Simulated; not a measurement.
# O2VLi, a composed functional: a self-consistent calculation at fixed positions

Program: an electronic-structure code (development build), plane waves with its own PAW datasets. The cell is a known structure type with other elements put in, at an estimated volume. It was generated, and needn't be a real material.

## Input

Lengths are in Å, energies in eV and positions fractional. Keys for the starting density, mixing and convergence are left out.

```yaml
crystal:
  lattice:
    - [2.806941, 0.0, 0.0]
    - [-1.403471, 2.430883, 0.0]
    - [-1.403471, 0.810294, 4.64915]
  atoms:
    - { symbol: O, position: [0.2417, 0.7583, 0.7251], spin: 0.0 }
    - { symbol: O, position: [0.7583, 0.2417, 0.2749], spin: 0.0 }
    - { symbol: V, position: [0.5, 0.5, 0.5], spin: 2.0 }
    - { symbol: Li, position: [0.0, 0.0, 0.0], spin: 0.0 }
kpoints:
  mp_grid: { grid: [7, 7, 4], shift: [0, 0, 0] }
magnetization:
  spin_polarized: true
scf:
  occupations: { method: fermi_dirac }
hamiltonian:
  pseudopotentials: { kind: paw }
  xc:
    exchange: pbe
    correlation: pbe
    exx: { coeff: 0.462, omega: 0.243 }
basis:
  ecutwfc: 420
```

## Result

- Free energy: -4254.9472 eV per cell, -1063.7368 eV per atom (its zero depends on the PAW datasets)
- Energy extrapolated to zero smearing: -4254.9472 eV per cell
- Valence electrons: 28
- k-points at the start of the run: 60
- Spin: collinear
- Total spin moment of the cell: about 2.0 μB

Electrons near each atom are the smooth valence density's integral over a sphere (radii in Å: O 0.95, V 1.40, Li 1.40). The spheres may overlap, only waves up to 11 Å⁻¹ are summed, and the values aren't ionic charges. The spin moments are the program's own, from other spheres that don't overlap.

| Atom | Electrons | Spin moment, μB |
|---|---|---|
| O 1 | 5.95 | 0.04 |
| O 2 | 5.95 | 0.04 |
| V 3 | 13.67 | 1.50 |
| Li 4 | 3.71 | 0.00 |

Long-wave Fourier components of the smooth valence density, as its integral over the cell times exp(-iG·r), in electrons:

| h k l | d, Å | Re | Im |
|---|---|---|---|
| 0 0 1 | 4.649 | -9.77 | 0.00 |
| 0 1 0 | 2.395 | -4.78 | 0.00 |
| 1 -1 -1 | 2.395 | -4.78 | 0.00 |
| 1 0 0 | 2.395 | -4.78 | 0.00 |
| 0 0 2 | 2.325 | 1.40 | 0.00 |
| 0 1 1 | 2.295 | 0.95 | 0.00 |
| 1 0 -1 | 2.295 | 0.95 | 0.00 |
| 1 -1 0 | 2.295 | 0.95 | 0.00 |
| 0 1 -1 | 1.994 | 13.2 | 0.00 |
| 1 -1 -2 | 1.994 | 13.2 | 0.00 |
| 1 0 1 | 1.994 | 13.2 | 0.00 |
| 0 1 2 | 1.833 | -2.38 | 0.00 |
| 1 -1 1 | 1.833 | -2.38 | 0.00 |
| 1 0 -2 | 1.833 | -2.38 | 0.00 |

This state isn't known to be the ground state.
